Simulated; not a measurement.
# Ni4C4O12, PBE +U: a self-consistent calculation at fixed positions

Program: an electronic-structure code (development build), plane waves with its own PAW datasets. The cell is a known structure type with other elements put in, at an estimated volume. It was generated, and needn't be a real material.

## Input

Lengths are in Å, energies in eV and positions fractional. Keys for the starting density, mixing and convergence are left out.

```yaml
crystal:
  lattice:
    - [2.17304756, 1.25460888, 4.18808836]
    - [-2.17304756, 3.76382765, 0.0]
    - [2.17304756, 6.27304641, -4.18808836]
  atoms:
    - { symbol: Ni, position: [0.0, 0.0, 0.0], spin: 2.0 }
    - { symbol: Ni, position: [0.5, 0.0, 0.5], spin: 2.0 }
    - { symbol: Ni, position: [0.0, 0.5, 0.5], spin: -2.0 }
    - { symbol: Ni, position: [0.5, 0.5, 0.0], spin: -2.0 }
    - { symbol: C, position: [0.0, 0.25, 0.25] }
    - { symbol: C, position: [0.5, 0.25, 0.75] }
    - { symbol: C, position: [0.0, 0.75, 0.75] }
    - { symbol: C, position: [0.5, 0.75, 0.25] }
    - { symbol: O, position: [0.1445, 0.961, 0.3945] }
    - { symbol: O, position: [0.6445, 0.961, 0.8945] }
    - { symbol: O, position: [0.0, 0.539, 0.25] }
    - { symbol: O, position: [0.5, 0.539, 0.75] }
    - { symbol: O, position: [0.3555, 0.25, 0.6055] }
    - { symbol: O, position: [0.8555, 0.25, 0.1055] }
    - { symbol: O, position: [0.3555, 0.039, 0.1055] }
    - { symbol: O, position: [0.8555, 0.039, 0.6055] }
    - { symbol: O, position: [0.0, 0.461, 0.75] }
    - { symbol: O, position: [0.5, 0.461, 0.25] }
    - { symbol: O, position: [0.1445, 0.75, 0.8945] }
    - { symbol: O, position: [0.6445, 0.75, 0.3945] }
kpoints:
  mp_grid: { grid: [4, 5, 3], shift: [0.0, 0.0, 0.0] }
magnetization:
  spin_polarized: true
scf:
  occupations: { method: tetrahedron }
hamiltonian:
  pseudopotentials: { kind: paw }
  xc: pbe
  hubbard:
    projectors: all-electron-ortho-atomic
    sites: [{ species: Ni, l: d, u_eff: 5.2 }]
basis:
  ecutwfc: 420
```

## Result

- Free energy: -31151.6030 eV per cell, -1557.5801 eV per atom (its zero depends on the PAW datasets)
- Valence electrons: 160
- k-points at the start of the run: 31
- Spin: collinear
- Total spin moment of the cell: about 0.0 μB

Electrons near each atom are the smooth valence density's integral over a sphere (radii in Å: Ni 1.38, C 1.06, O 0.95). The spheres may overlap, only waves up to 11 Å⁻¹ are summed, and the values aren't ionic charges. The spin moments are the program's own, from other spheres that don't overlap.

| Atom | Electrons | Spin moment, μB |
|---|---|---|
| Ni 1 | 19.20 | 1.60 |
| Ni 2 | 19.20 | 1.60 |
| Ni 3 | 19.20 | -1.60 |
| Ni 4 | 19.20 | -1.60 |
| C 5 | 6.38 | 0.00 |
| C 6 | 6.38 | 0.00 |
| C 7 | 6.38 | 0.00 |
| C 8 | 6.38 | 0.00 |
| O 9 | 6.17 | 0.00 |
| O 10 | 6.17 | 0.00 |
| O 11 | 6.17 | 0.00 |
| O 12 | 6.17 | 0.00 |
| O 13 | 6.17 | 0.00 |
| O 14 | 6.17 | 0.00 |
| O 15 | 6.17 | 0.00 |
| O 16 | 6.17 | 0.00 |
| O 17 | 6.17 | 0.00 |
| O 18 | 6.17 | 0.00 |
| O 19 | 6.17 | 0.00 |
| O 20 | 6.17 | 0.00 |

Long-wave Fourier components of the smooth valence density, as its integral over the cell times exp(-iG·r), in electrons:

| h k l | d, Å | Re | Im |
|---|---|---|---|
| 1 -1 -1 | 3.229 | 37.4 | 0.00 |
| 0 0 2 | 3.229 | 37.4 | 0.00 |
| 1 1 1 | 3.229 | 37.4 | 0.00 |
| 1 1 -1 | 2.412 | 61.9 | 0.00 |
| 2 0 0 | 2.412 | 61.9 | 0.00 |
| 1 -1 -3 | 2.412 | 61.9 | 0.00 |
| 1 -1 1 | 2.173 | 31.3 | 0.00 |
| 0 2 2 | 2.173 | 31.3 | 0.00 |
| 1 1 3 | 2.173 | 31.3 | 0.00 |
| 2 0 -2 | 2.094 | -0.58 | 0.00 |
| 2 -1 0 | 1.929 | -28.2 | 0.00 |
| 0 1 -2 | 1.929 | 28.2 | 0.00 |
| 1 -2 -3 | 1.929 | 28.2 | 0.00 |
| 0 1 4 | 1.929 | -28.2 | 0.00 |

This state isn't known to be the ground state.
